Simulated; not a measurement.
# Ca4B4Mg4, revPBE: a self-consistent calculation at fixed positions

Program: an electronic-structure code (development build), plane waves with its own PAW datasets. The cell is a known structure type with other elements put in, then strained and with its atoms displaced. It was generated, and needn't be a real material.

## Input

Lengths are in Å, energies in eV and positions fractional. Keys for the starting density, mixing and convergence are left out.

```yaml
crystal:
  lattice:
    - [6.941437, -0.084122, 0.007695]
    - [-0.049821, 4.143539, 0.067184]
    - [0.008559, 0.126182, 8.010485]
  atoms:
    - { symbol: Ca, position: [0.020862, 0.272664, 0.684922] }
    - { symbol: Ca, position: [0.485131, 0.771213, 0.182151] }
    - { symbol: Ca, position: [0.513879, 0.25587, 0.816592] }
    - { symbol: Ca, position: [0.995536, 0.72736, 0.305079] }
    - { symbol: B, position: [0.272836, 0.254825, 0.404561] }
    - { symbol: B, position: [0.256669, 0.737116, 0.887434] }
    - { symbol: B, position: [0.764949, 0.183187, 0.132943] }
    - { symbol: B, position: [0.720514, 0.754113, 0.582467] }
    - { symbol: Mg, position: [0.143633, 0.270257, 0.0653] }
    - { symbol: Mg, position: [0.328989, 0.71592, 0.560493] }
    - { symbol: Mg, position: [0.643096, 0.208191, 0.444553] }
    - { symbol: Mg, position: [0.854661, 0.756093, 0.925693] }
kpoints:
  mp_grid: { grid: [3, 4, 3], shift: [0.0, 0.0, 0.0] }
magnetization:
  spin_polarized: false
scf:
  occupations: { method: fermi_dirac }
  lower_state_search: "off"
hamiltonian:
  pseudopotentials: { kind: paw }
  xc: revpbe
basis:
  ecutwfc: 420
```

## Result

- Free energy: -15605.7637 eV per cell, -1300.4803 eV per atom (its zero depends on the PAW datasets)
- Energy extrapolated to zero smearing: -15605.6161 eV per cell
- Valence electrons: 92
- k-points at the start of the run: 19
- Spin: not polarised

Electrons near each atom are the smooth valence density's integral over a sphere (radii in Å: Ca 1.40, B 1.15, Mg 1.40). The spheres may overlap, only waves up to 11 Å⁻¹ are summed, and the values aren't ionic charges.

| Atom | Electrons |
|---|---|
| Ca 1 | 8.50 |
| Ca 2 | 8.51 |
| Ca 3 | 8.49 |
| Ca 4 | 8.51 |
| B 5 | 2.41 |
| B 6 | 2.38 |
| B 7 | 2.37 |
| B 8 | 2.38 |
| Mg 9 | 9.01 |
| Mg 10 | 9.09 |
| Mg 11 | 9.12 |
| Mg 12 | 8.95 |

Long-wave Fourier components of the smooth valence density, as its integral over the cell times exp(-iG·r), in electrons:

| h k l | d, Å | Re | Im |
|---|---|---|---|
| 0 0 1 | 8.007 | -0.55 | 0.12 |
| 1 0 0 | 6.940 | 0.44 | -1.82 |
| 1 0 1 | 5.252 | 7.06 | 0.59 |
| 1 0 -1 | 5.237 | 6.93 | 0.57 |
| 0 1 0 | 4.141 | -0.95 | 0.29 |
| 0 0 2 | 4.004 | 4.81 | -0.36 |
| 0 1 1 | 3.727 | 7.94 | -1.93 |
| 0 1 -1 | 3.631 | -7.09 | 2.86 |
| 1 -1 0 | 3.595 | -3.63 | 4.25 |
| 1 1 0 | 3.519 | -2.86 | 5.78 |
| 1 0 2 | 3.472 | -13.7 | -1.46 |
| 2 0 0 | 3.470 | 8.41 | -1.94 |
| 1 0 -2 | 3.464 | 11.1 | 0.37 |
| 1 -1 -1 | 3.312 | 15.3 | -2.79 |

This state isn't known to be the ground state.
